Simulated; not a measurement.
# SiK, PBE: a self-consistent calculation at fixed positions

Program: an electronic-structure code (development build), plane waves with its own PAW datasets. The system is an isolated atom, molecule or cluster in a periodic box.

## Input

Lengths are in Å, energies in eV and positions fractional. Keys for the starting density, mixing and convergence are left out.

```yaml
crystal:
  lattice:
    - [13.119358, 0.0, 0.0]
    - [0.0, 13.119358, 0.0]
    - [0.0, 0.0, 13.119358]
  atoms:
    - { symbol: Si, position: [0.5, 0.5, 0.401626575], spin: 0.5 }
    - { symbol: K, position: [0.5, 0.5, 0.598373425], spin: 0.5 }
kpoints:
  mp_grid: { grid: [1, 1, 1], shift: [0.0, 0.0, 0.0] }
magnetization:
  spin_polarized: true
scf:
  occupations: { method: fermi_dirac }
hamiltonian:
  pseudopotentials: { kind: paw }
  xc: pbe
basis:
  ecutwfc: 420
```

## Result

- Free energy: -2169.4597 eV per cell, -1084.7299 eV per atom (its zero depends on the PAW datasets)
- Energy extrapolated to zero smearing: -2169.4590 eV per cell
- Valence electrons: 13
- k-points at the start of the run: 1
- Spin: collinear
- Total spin moment of the cell: about 3.0 μB

Electrons near each atom are the smooth valence density's integral over a sphere (radii in Å: Si 1.40, K 1.40). The spheres may overlap, only waves up to 11 Å⁻¹ are summed, and the values aren't ionic charges. The spin moments are the program's own, from other spheres that don't overlap.

| Atom | Electrons | Spin moment, μB |
|---|---|---|
| Si 1 | 2.83 | 0.92 |
| K 2 | 7.91 | 0.09 |

Long-wave Fourier components of the smooth valence density, as its integral over the cell times exp(-iG·r), in electrons:

| h k l | d, Å | Re | Im |
|---|---|---|---|
| 0 0 1 | 13.119 | -10.2 | 2.25 |
| 0 1 0 | 13.119 | -12.4 | 0.00 |
| 1 0 0 | 13.119 | -12.4 | 0.00 |
| 0 1 1 | 9.277 | 9.67 | -2.32 |
| 0 1 -1 | 9.277 | 9.67 | 2.32 |
| 1 0 1 | 9.277 | 9.67 | -2.32 |
| 1 0 -1 | 9.277 | 9.67 | 2.32 |
| 1 1 0 | 9.277 | 11.8 | 0.00 |
| 1 -1 0 | 9.277 | 11.8 | 0.00 |
| 1 1 1 | 7.574 | -9.22 | 2.38 |
| 1 1 -1 | 7.574 | -9.22 | -2.38 |
| 1 -1 1 | 7.574 | -9.22 | 2.38 |
| 1 -1 -1 | 7.574 | -9.22 | -2.38 |
| 0 0 2 | 6.560 | 3.73 | -3.85 |

This state isn't known to be the ground state.
